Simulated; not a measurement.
# ScSnP2O8, r2SCAN: a self-consistent calculation at fixed positions

Program: an electronic-structure code (development build), plane waves with its own PAW datasets. The cell is a known structure type with other elements put in, at an estimated volume. It was generated, and needn't be a real material.

## Input

Lengths are in Å, energies in eV and positions fractional. Keys for the starting density, mixing and convergence are left out.

```yaml
crystal:
  lattice:
    - [3.976621, 2.539538, 0.0]
    - [3.976621, -2.539538, 0.0]
    - [0.607793, 0.0, -7.619001]
  atoms:
    - { symbol: Sc, position: [0.0, 0.0, 0.0] }
    - { symbol: Sn, position: [0.0, 0.0, 0.5] }
    - { symbol: P, position: [0.62946, 0.62946, 0.70768] }
    - { symbol: P, position: [0.37054, 0.37054, 0.29232] }
    - { symbol: O, position: [0.761, 0.281, 0.6888] }
    - { symbol: O, position: [0.719, 0.239, 0.3112] }
    - { symbol: O, position: [0.239, 0.719, 0.3112] }
    - { symbol: O, position: [0.281, 0.761, 0.6888] }
    - { symbol: O, position: [0.7602, 0.7602, 0.5592] }
    - { symbol: O, position: [0.2398, 0.2398, 0.4408] }
    - { symbol: O, position: [0.6872, 0.6872, 0.8838] }
    - { symbol: O, position: [0.3128, 0.3128, 0.1162] }
kpoints:
  mp_grid: { grid: [4, 4, 3], shift: [0.5, 0.5, 0.0] }
magnetization:
  spin_polarized: false
scf:
  occupations: { method: fermi_dirac }
  lower_state_search: "off"
hamiltonian:
  pseudopotentials: { kind: paw }
  xc: r2scan
basis:
  ecutwfc: 500
```

## Result

- Free energy: -14251.1452 eV per cell, -1187.5954 eV per atom (its zero depends on the PAW datasets)
- Energy extrapolated to zero smearing: -14251.0422 eV per cell
- Valence electrons: 83
- k-points at the start of the run: 16
- Spin: not polarised

Electrons near each atom are the smooth valence density's integral over a sphere (radii in Å: Sc 1.40, Sn 1.40, P 1.39, O 0.95). The spheres may overlap, only waves up to 11 Å⁻¹ are summed, and the values aren't ionic charges.

| Atom | Electrons |
|---|---|
| Sc 1 | 9.08 |
| Sn 2 | 13.27 |
| P 3 | 10.94 |
| P 4 | 10.94 |
| O 5 | 6.05 |
| O 6 | 6.05 |
| O 7 | 6.05 |
| O 8 | 6.05 |
| O 9 | 6.11 |
| O 10 | 6.11 |
| O 11 | 5.97 |
| O 12 | 5.97 |

Long-wave Fourier components of the smooth valence density, as its integral over the cell times exp(-iG·r), in electrons:

| h k l | d, Å | Re | Im |
|---|---|---|---|
| 0 0 1 | 7.619 | -15.7 | 0.00 |
| 0 1 0 | 4.277 | 9.53 | 0.00 |
| 1 0 0 | 4.277 | 9.53 | 0.00 |
| 1 1 0 | 3.964 | 19.1 | 0.00 |
| 0 0 2 | 3.809 | 6.81 | 0.00 |
| 0 1 1 | 3.800 | -17.7 | 0.00 |
| 1 0 1 | 3.800 | -17.7 | 0.00 |
| 0 1 -1 | 3.663 | 8.72 | 0.00 |
| 1 0 -1 | 3.663 | 8.72 | 0.00 |
| 1 1 1 | 3.637 | 8.02 | 0.00 |
| 1 1 -1 | 3.407 | -17.6 | 0.00 |
| 0 1 2 | 2.907 | 15.4 | 0.00 |
| 1 0 2 | 2.907 | 15.4 | 0.00 |
| 1 1 2 | 2.863 | -2.95 | 0.00 |

This state isn't known to be the ground state.
